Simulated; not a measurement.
# H4I6O2K2, a composed functional: a self-consistent calculation at fixed positions

Program: an electronic-structure code (development build), plane waves with its own PAW datasets. The cell is strained, with displaced atoms. It was generated, and needn't be a real material.

## Input

Lengths are in Å, energies in eV and positions fractional. Keys for the starting density, mixing and convergence are left out.

```yaml
crystal:
  lattice:
    - [4.526417, 0.009152, 0.012431]
    - [0.019864, 9.842924, -0.002679]
    - [0.332538, -0.00168, 8.488595]
  atoms:
    - { symbol: H, position: [0.395908, 0.788864, 0.368658] }
    - { symbol: H, position: [0.87702, 0.219089, 0.866884] }
    - { symbol: H, position: [0.392214, 0.634382, 0.334722] }
    - { symbol: H, position: [0.856097, 0.348216, 0.835736] }
    - { symbol: I, position: [0.378642, 0.026227, 0.008114] }
    - { symbol: I, position: [0.891426, 0.969859, 0.510004] }
    - { symbol: O, position: [0.401784, 0.740098, 0.289432] }
    - { symbol: O, position: [0.891353, 0.272573, 0.794128] }
    - { symbol: I, position: [0.935674, 0.462337, 0.405548] }
    - { symbol: I, position: [0.421055, 0.544753, 0.899073] }
    - { symbol: K, position: [0.909215, 0.760322, 0.114681] }
    - { symbol: K, position: [0.393149, 0.244343, 0.625461] }
    - { symbol: I, position: [0.179923, 0.24341, 0.196707] }
    - { symbol: I, position: [0.676886, 0.752601, 0.700757] }
kpoints:
  mp_grid: { grid: [4, 2, 2], shift: [0.5, 0.5, 0.5] }
magnetization:
  spin_polarized: false
scf:
  occupations: { method: fermi_dirac }
  lower_state_search: "off"
hamiltonian:
  pseudopotentials: { kind: paw }
  xc:
    exchange: { pbe: { weight: 1.0, kappa: 0.732, mu: 0.2536 } }
    correlation: pbe
basis:
  ecutwfc: 420
```

## Result

- Free energy: -49545.7494 eV per cell, -3538.9821 eV per atom (its zero depends on the PAW datasets)
- Energy extrapolated to zero smearing: -49545.7494 eV per cell
- Valence electrons: 136
- k-points at the start of the run: 8
- Spin: not polarised

Electrons near each atom are the smooth valence density's integral over a sphere (radii in Å: H 0.66, I 1.40, O 0.95, K 1.40). The spheres may overlap, only waves up to 11 Å⁻¹ are summed, and the values aren't ionic charges.

| Atom | Electrons |
|---|---|
| H 1 | 1.51 |
| H 2 | 1.57 |
| H 3 | 0.75 |
| H 4 | 1.48 |
| I 5 | 15.10 |
| I 6 | 15.10 |
| O 7 | 6.02 |
| O 8 | 6.29 |
| I 9 | 15.09 |
| I 10 | 15.11 |
| K 11 | 7.83 |
| K 12 | 7.83 |
| I 13 | 15.03 |
| I 14 | 15.04 |

Long-wave Fourier components of the smooth valence density, as its integral over the cell times exp(-iG·r), in electrons:

| h k l | d, Å | Re | Im |
|---|---|---|---|
| 0 1 0 | 9.843 | 0.39 | 1.07 |
| 0 0 1 | 8.488 | 0.53 | 1.18 |
| 0 1 -1 | 6.430 | 10.0 | -0.93 |
| 0 1 1 | 6.426 | -8.59 | -3.12 |
| 0 2 0 | 4.921 | -3.76 | 0.19 |
| 1 0 0 | 4.522 | 1.06 | -2.08 |
| 0 2 -1 | 4.258 | -4.83 | -17.7 |
| 0 2 1 | 4.256 | 2.28 | -18.1 |
| 0 0 2 | 4.244 | 4.47 | 0.85 |
| 1 1 0 | 4.116 | -22.0 | -13.4 |
| 1 -1 0 | 4.103 | 22.1 | 12.7 |
| 1 0 1 | 4.062 | -41.3 | -44.0 |
| 1 0 -1 | 3.924 | -4.59 | -4.90 |
| 0 1 -2 | 3.898 | 17.4 | 27.5 |

This state isn't known to be the ground state.
